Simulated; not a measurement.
# Si2As3Sm, a composed functional: a self-consistent calculation at fixed positions

Program: an electronic-structure code (development build), plane waves with its own PAW datasets. The cell is a slab in vacuum. It was generated, and needn't be a real material.

## Input

Lengths are in Å, energies in eV and positions fractional. Keys for the starting density, mixing and convergence are left out.

```yaml
crystal:
  lattice:
    - [3.458719, 0.0, 0.0]
    - [-0.14832, -6.330641, 0.0]
    - [0.0, 0.0, 21.4650715]
  atoms:
    - { symbol: Si, position: [0.968009, 0.349809, 0.56914772] }
    - { symbol: Si, position: [0.995603, 0.318217, 0.39599216] }
    - { symbol: As, position: [0.5971, 0.548728, 0.60239541] }
    - { symbol: As, position: [0.424831, 0.063862, 0.60400784] }
    - { symbol: As, position: [0.525146, 0.272696, 0.47781676] }
    - { symbol: Sm, position: [0.062317, 0.796048, 0.46289303] }
kpoints:
  mp_grid: { grid: [5, 3, 1], shift: [0.0, 0.0, 0.0] }
magnetization:
  spin_polarized: false
scf:
  occupations: { method: fermi_dirac }
  lower_state_search: "off"
hamiltonian:
  pseudopotentials: { kind: paw }
  xc: { exchange: rpbe, correlation: pbe }
efield:
  axis: 3
  dipole_correction: true
basis:
  ecutwfc: 420
```

## Result

- Free energy: -24110.4285 eV per cell, -4018.4048 eV per atom (its zero depends on the PAW datasets)
- Energy extrapolated to zero smearing: -24109.9638 eV per cell
- Valence electrons: 69
- k-points at the start of the run: 8
- Spin: not polarised

Electrons near each atom are the smooth valence density's integral over a sphere (radii in Å: Si 1.40, As 1.40, Sm 1.40). The spheres may overlap, only waves up to 11 Å⁻¹ are summed, and the values aren't ionic charges.

| Atom | Electrons |
|---|---|
| Si 1 | 3.95 |
| Si 2 | 3.03 |
| As 3 | 14.30 |
| As 4 | 13.75 |
| As 5 | 14.12 |
| Sm 6 | 13.64 |

Long-wave Fourier components of the smooth valence density, as its integral over the cell times exp(-iG·r), in electrons:

| h k l | d, Å | Re | Im |
|---|---|---|---|
| 0 0 1 | 21.465 | -60.3 | 11.5 |
| 0 0 2 | 10.732 | 38.3 | -16.4 |
| 0 0 3 | 7.155 | -12.8 | 11.3 |
| 0 1 0 | 6.331 | -1.60 | -6.93 |
| 0 1 1 | 6.072 | 2.30 | 5.26 |
| 0 1 -1 | 6.072 | 0.09 | 6.73 |
| 0 1 2 | 5.453 | -2.40 | -2.20 |
| 0 1 -2 | 5.453 | 2.01 | -5.36 |
| 0 0 4 | 5.366 | -6.23 | 2.23 |
| 0 1 3 | 4.741 | 2.20 | -0.78 |
| 0 1 -3 | 4.741 | -3.97 | 4.07 |
| 0 0 5 | 4.293 | 13.5 | -18.6 |
| 0 1 4 | 4.093 | -1.79 | 2.21 |
| 0 1 -4 | 4.093 | 4.91 | -3.75 |

This state isn't known to be the ground state.
